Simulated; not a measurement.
# Zn8In8, a composed functional: a self-consistent calculation at fixed positions

Program: an electronic-structure code (development build), plane waves with its own PAW datasets. The cell is a known structure type with other elements put in, at an estimated volume. It was generated, and needn't be a real material.

## Input

Lengths are in Å, energies in eV and positions fractional. Keys for the starting density, mixing and convergence are left out.

```yaml
crystal:
  lattice:
    - [6.119117, 0.0, 0.0]
    - [0.0, 7.617897, 0.0]
    - [0.0, 0.0, 7.985949]
  atoms:
    - { symbol: Zn, position: [0.4539, 0.1115, 0.8673] }
    - { symbol: Zn, position: [0.0461, 0.8885, 0.3673] }
    - { symbol: Zn, position: [0.9539, 0.3885, 0.1327] }
    - { symbol: Zn, position: [0.5461, 0.6115, 0.6327] }
    - { symbol: Zn, position: [0.5461, 0.8885, 0.1327] }
    - { symbol: Zn, position: [0.9539, 0.1115, 0.6327] }
    - { symbol: Zn, position: [0.0461, 0.6115, 0.8673] }
    - { symbol: Zn, position: [0.4539, 0.3885, 0.3673] }
    - { symbol: In, position: [0.142, 0.0841, 0.1083] }
    - { symbol: In, position: [0.358, 0.9159, 0.6083] }
    - { symbol: In, position: [0.642, 0.4159, 0.8917] }
    - { symbol: In, position: [0.858, 0.5841, 0.3917] }
    - { symbol: In, position: [0.858, 0.9159, 0.8917] }
    - { symbol: In, position: [0.642, 0.0841, 0.3917] }
    - { symbol: In, position: [0.358, 0.5841, 0.1083] }
    - { symbol: In, position: [0.142, 0.4159, 0.6083] }
kpoints:
  mp_grid: { grid: [3, 3, 3], shift: [0.0, 0.5, 0.5] }
magnetization:
  spin_polarized: false
scf:
  occupations: { method: gaussian, width: 0.0361 }
  lower_state_search: "off"
hamiltonian:
  pseudopotentials: { kind: paw }
  xc: { exchange: r2scan, correlation: pbesol }
basis:
  ecutwfc: 500
```

## Result

- Free energy: -71605.5829 eV per cell, -4475.3489 eV per atom (its zero depends on the PAW datasets)
- Energy extrapolated to zero smearing: -71605.5807 eV per cell
- Valence electrons: 200
- k-points at the start of the run: 8
- Spin: not polarised

Electrons near each atom are the smooth valence density's integral over a sphere (radii in Å: Zn 1.40, In 1.40). The spheres may overlap, only waves up to 11 Å⁻¹ are summed, and the values aren't ionic charges.

| Atom | Electrons |
|---|---|
| Zn 1 | 11.22 |
| Zn 2 | 11.22 |
| Zn 3 | 11.22 |
| Zn 4 | 11.22 |
| Zn 5 | 11.22 |
| Zn 6 | 11.22 |
| Zn 7 | 11.22 |
| Zn 8 | 11.22 |
| In 9 | 11.53 |
| In 10 | 11.53 |
| In 11 | 11.53 |
| In 12 | 11.53 |
| In 13 | 11.53 |
| In 14 | 11.53 |
| In 15 | 11.53 |
| In 16 | 11.53 |

Long-wave Fourier components of the smooth valence density, as its integral over the cell times exp(-iG·r), in electrons:

| h k l | d, Å | Re | Im |
|---|---|---|---|
| 1 1 1 | 4.096 | -6.55 | 0.00 |
| 1 1 -1 | 4.096 | -6.55 | 0.00 |
| 1 -1 1 | 4.096 | -6.55 | 0.00 |
| 1 -1 -1 | 4.096 | -6.55 | 0.00 |
| 0 0 2 | 3.993 | 8.09 | 0.00 |
| 0 2 0 | 3.809 | 48.2 | 0.00 |
| 0 2 1 | 3.438 | 16.0 | 0.00 |
| 0 2 -1 | 3.438 | -16.0 | 0.00 |
| 1 0 2 | 3.344 | -29.8 | 0.00 |
| 1 0 -2 | 3.344 | 29.8 | 0.00 |
| 1 1 2 | 3.062 | -60.9 | 0.00 |
| 1 1 -2 | 3.062 | 60.9 | 0.00 |
| 1 -1 2 | 3.062 | 60.9 | 0.00 |
| 1 -1 -2 | 3.062 | -60.9 | 0.00 |

This state isn't known to be the ground state.
